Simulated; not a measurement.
# SbRhMn, r2SCAN: a self-consistent calculation at fixed positions

Program: an electronic-structure code (development build), plane waves with its own PAW datasets. The cell matches entry 1538780 of the Crystallography Open Database, at 0.998 times its volume per atom.

## Input

Lengths are in Å, energies in eV and positions fractional. Keys for the starting density, mixing and convergence are left out.

```yaml
crystal:
  lattice:
    - [0.0, 3.070493, 3.070493]
    - [3.070493, 0.0, 3.070493]
    - [3.070493, 3.070493, 0.0]
  atoms:
    - { symbol: Sb, position: [0.0, 0.0, 0.0] }
    - { symbol: Rh, position: [0.25, 0.25, 0.25] }
    - { symbol: Mn, position: [0.5, 0.5, 0.5] }
kpoints:
  mp_grid: { grid: [5, 5, 5], shift: [0.0, 0.0, 0.0] }
magnetization:
  spin_polarized: false
scf:
  occupations: { method: cold, width: 0.016 }
  lower_state_search: "off"
hamiltonian:
  pseudopotentials: { kind: paw }
  xc: r2scan
basis:
  ecutwfc: 500
```

## Result

- Free energy: -16817.0018 eV per cell, -5605.6673 eV per atom (its zero depends on the PAW datasets)
- Energy extrapolated to zero smearing: -16817.0016 eV per cell
- Valence electrons: 47
- k-points at the start of the run: 10
- Spin: not polarised

Electrons near each atom are the smooth valence density's integral over a sphere (radii in Å: Sb 1.40, Rh 1.40, Mn 1.40). The spheres may overlap, only waves up to 11 Å⁻¹ are summed, and the values aren't ionic charges.

| Atom | Electrons |
|---|---|
| Sb 1 | 13.19 |
| Rh 2 | 16.47 |
| Mn 3 | 14.23 |

Long-wave Fourier components of the smooth valence density, as its integral over the cell times exp(-iG·r), in electrons:

| h k l | d, Å | Re | Im |
|---|---|---|---|
| 0 0 1 | 3.546 | -1.35 | -12.1 |
| 0 1 0 | 3.546 | -1.35 | -12.1 |
| 1 0 0 | 3.546 | -1.35 | -12.1 |
| 1 1 1 | 3.546 | -1.35 | 12.1 |
| 0 1 1 | 3.071 | 8.62 | 0.00 |
| 1 0 1 | 3.071 | 8.62 | 0.00 |
| 1 1 0 | 3.071 | 8.62 | 0.00 |
| 1 2 1 | 2.171 | 22.0 | 0.00 |
| 2 1 1 | 2.171 | 22.0 | 0.00 |
| 0 1 -1 | 2.171 | 22.0 | 0.00 |
| 1 0 -1 | 2.171 | 22.0 | 0.00 |
| 1 1 2 | 2.171 | 22.0 | 0.00 |
| 1 -1 0 | 2.171 | 22.0 | 0.00 |
| 0 1 2 | 1.852 | -1.62 | 5.74 |

This state isn't known to be the ground state.
